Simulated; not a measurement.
# As4Er2Ir8, a composed functional: a self-consistent calculation at fixed positions

Program: an electronic-structure code (development build), plane waves with its own PAW datasets. The cell is a known structure type with other elements put in, then strained and with its atoms displaced. It was generated, and needn't be a real material.

## Input

Lengths are in Å, energies in eV and positions fractional. Keys for the starting density, mixing and convergence are left out.

```yaml
crystal:
  lattice:
    - [7.417535, 0.018398, 0.011683]
    - [0.018398, 7.432619, 0.006198]
    - [0.006083, 0.003227, 3.856848]
  atoms:
    - { symbol: As, position: [0.232606, 0.784822, 0.899107] }
    - { symbol: As, position: [0.72727, 0.719164, 0.519786] }
    - { symbol: As, position: [0.785747, 0.200524, 0.932245] }
    - { symbol: As, position: [0.350109, 0.311419, 0.535251] }
    - { symbol: Er, position: [0.964532, 0.978045, 0.453987] }
    - { symbol: Er, position: [0.529201, 0.485453, 0.033797] }
    - { symbol: Ir, position: [0.362512, 0.053042, 0.033109] }
    - { symbol: Ir, position: [0.392516, 0.818295, 0.496799] }
    - { symbol: Ir, position: [0.642612, 0.908331, 0.93283] }
    - { symbol: Ir, position: [0.590687, 0.1553, 0.509682] }
    - { symbol: Ir, position: [0.836481, 0.42764, 0.476961] }
    - { symbol: Ir, position: [0.930953, 0.624901, 0.973986] }
    - { symbol: Ir, position: [0.11846, 0.62194, 0.512476] }
    - { symbol: Ir, position: [0.103817, 0.35496, 0.061162] }
kpoints:
  mp_grid: { grid: [3, 3, 5], shift: [0.5, 0.5, 0.5] }
magnetization:
  spin_polarized: false
scf:
  occupations: { method: fermi_dirac, width: 0.0576 }
  lower_state_search: standard
hamiltonian:
  pseudopotentials: { kind: paw }
  xc: { exchange: r2scan, correlation: pbe }
basis:
  ecutwfc: 500
```

## Result

- Free energy: -139213.8148 eV per cell, -9943.8439 eV per atom (its zero depends on the PAW datasets)
- Energy extrapolated to zero smearing: -139213.6317 eV per cell
- Valence electrons: 240
- k-points at the start of the run: 23
- Spin: not polarised

Electrons near each atom are the smooth valence density's integral over a sphere (radii in Å: As 1.40, Er 1.40, Ir 1.40). The spheres may overlap, only waves up to 11 Å⁻¹ are summed, and the values aren't ionic charges.

| Atom | Electrons |
|---|---|
| As 1 | 16.20 |
| As 2 | 15.16 |
| As 3 | 14.98 |
| As 4 | 14.87 |
| Er 5 | 20.15 |
| Er 6 | 20.21 |
| Ir 7 | 16.53 |
| Ir 8 | 16.96 |
| Ir 9 | 16.72 |
| Ir 10 | 16.84 |
| Ir 11 | 16.61 |
| Ir 12 | 16.92 |
| Ir 13 | 17.02 |
| Ir 14 | 16.20 |

Long-wave Fourier components of the smooth valence density, as its integral over the cell times exp(-iG·r), in electrons:

| h k l | d, Å | Re | Im |
|---|---|---|---|
| 0 1 0 | 7.433 | -3.53 | 9.27 |
| 1 0 0 | 7.417 | -4.83 | 9.24 |
| 1 1 0 | 5.263 | -8.63 | 10.3 |
| 1 -1 0 | 5.237 | -24.2 | -10.2 |
| 0 0 1 | 3.857 | -4.87 | 6.91 |
| 0 2 0 | 3.716 | 0.64 | 8.02 |
| 2 0 0 | 3.709 | 3.79 | 8.48 |
| 1 0 1 | 3.426 | -12.8 | -9.31 |
| 0 1 1 | 3.426 | -16.7 | -2.85 |
| 0 1 -1 | 3.421 | 1.94 | -12.0 |
| 1 0 -1 | 3.417 | -6.86 | 0.10 |
| 1 2 0 | 3.329 | 17.8 | 1.80 |
| 2 1 0 | 3.325 | 0.94 | 5.45 |
| 1 -2 0 | 3.316 | -8.35 | 18.2 |

This state isn't known to be the ground state.
